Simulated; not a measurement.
# Fe2K2S4O16, PBE: a self-consistent calculation at fixed positions

Program: an electronic-structure code (development build), plane waves with its own PAW datasets. The cell is strained, with displaced atoms. It was generated, and needn't be a real material.

## Input

Lengths are in Å, energies in eV and positions fractional. Keys for the starting density, mixing and convergence are left out.

```yaml
crystal:
  lattice:
    - [4.229766, 7.748949, 0.250635]
    - [4.087541, -2.508133, -0.076711]
    - [0.664876, -0.238974, -7.953782]
  atoms:
    - { symbol: Fe, position: [0.001477, 0.998047, 6.6e-05] }
    - { symbol: Fe, position: [0.502281, 0.487224, 0.00069] }
    - { symbol: K, position: [0.001179, 0.008448, 0.499468] }
    - { symbol: K, position: [0.496442, 0.498597, 0.508995] }
    - { symbol: S, position: [0.184444, 0.556499, 0.796713] }
    - { symbol: S, position: [0.685897, 0.064979, 0.805016] }
    - { symbol: S, position: [0.310658, 0.94437, 0.194343] }
    - { symbol: S, position: [0.811144, 0.433919, 0.210592] }
    - { symbol: O, position: [0.115924, 0.350334, 0.93631] }
    - { symbol: O, position: [0.611478, 0.847069, 0.944393] }
    - { symbol: O, position: [0.38208, 0.140923, 0.066122] }
    - { symbol: O, position: [0.886126, 0.642267, 0.061939] }
    - { symbol: O, position: [0.163471, 0.457992, 0.62956] }
    - { symbol: O, position: [0.65475, 0.971255, 0.630857] }
    - { symbol: O, position: [0.346826, 0.038959, 0.368461] }
    - { symbol: O, position: [0.845519, 0.531162, 0.374637] }
    - { symbol: O, position: [0.354172, 0.585634, 0.82065] }
    - { symbol: O, position: [0.859415, 0.083281, 0.822851] }
    - { symbol: O, position: [0.37682, 0.670934, 0.175221] }
    - { symbol: O, position: [0.879423, 0.167292, 0.1832] }
    - { symbol: O, position: [0.148673, 0.90612, 0.172967] }
    - { symbol: O, position: [0.650182, 0.403758, 0.18386] }
    - { symbol: O, position: [0.121631, 0.826782, 0.818161] }
    - { symbol: O, position: [0.620177, 0.316923, 0.820601] }
kpoints:
  mp_grid: { grid: [2, 4, 3], shift: [0.0, 0.0, 0.0] }
magnetization:
  spin_polarized: false
scf:
  occupations: { method: fermi_dirac }
  lower_state_search: "off"
hamiltonian:
  pseudopotentials: { kind: paw }
  xc: pbe
basis:
  ecutwfc: 420
```

## Result

- Free energy: -24715.6137 eV per cell, -1029.8172 eV per atom (its zero depends on the PAW datasets)
- Energy extrapolated to zero smearing: -24715.4090 eV per cell
- Valence electrons: 170
- k-points at the start of the run: 14
- Spin: not polarised

Electrons near each atom are the smooth valence density's integral over a sphere (radii in Å: Fe 1.40, K 1.40, S 1.32, O 0.95). The spheres may overlap, only waves up to 11 Å⁻¹ are summed, and the values aren't ionic charges.

| Atom | Electrons |
|---|---|
| Fe 1 | 16.16 |
| Fe 2 | 16.02 |
| K 3 | 7.81 |
| K 4 | 7.81 |
| S 5 | 9.92 |
| S 6 | 9.75 |
| S 7 | 10.21 |
| S 8 | 9.94 |
| O 9 | 5.89 |
| O 10 | 5.82 |
| O 11 | 6.00 |
| O 12 | 5.79 |
| O 13 | 5.91 |
| O 14 | 5.83 |
| O 15 | 5.82 |
| O 16 | 5.92 |
| O 17 | 5.91 |
| O 18 | 5.88 |
| O 19 | 5.92 |
| O 20 | 5.93 |
| O 21 | 6.02 |
| O 22 | 6.01 |
| O 23 | 5.95 |
| O 24 | 6.08 |

Long-wave Fourier components of the smooth valence density, as its integral over the cell times exp(-iG·r), in electrons:

| h k l | d, Å | Re | Im |
|---|---|---|---|
| 1 0 0 | 8.820 | -0.06 | -0.76 |
| 0 0 1 | 7.943 | 45.4 | 0.11 |
| 1 0 -1 | 5.930 | -0.67 | -0.21 |
| 1 0 1 | 5.875 | 0.56 | -0.65 |
| 0 1 0 | 4.765 | 0.56 | -2.40 |
| 2 0 0 | 4.410 | 19.3 | -0.05 |
| 0 1 1 | 4.283 | 0.87 | -0.08 |
| 1 -1 0 | 4.283 | 19.1 | -1.05 |
| 1 1 0 | 4.107 | 41.6 | 1.05 |
| 0 0 2 | 3.971 | 15.0 | -1.05 |
| 1 -1 -1 | 3.931 | 45.9 | -2.68 |
| 0 1 -1 | 3.914 | 1.02 | 0.84 |
| 2 0 -1 | 3.871 | -14.4 | -1.94 |
| 2 0 1 | 3.840 | 46.6 | -0.17 |

This state isn't known to be the ground state.
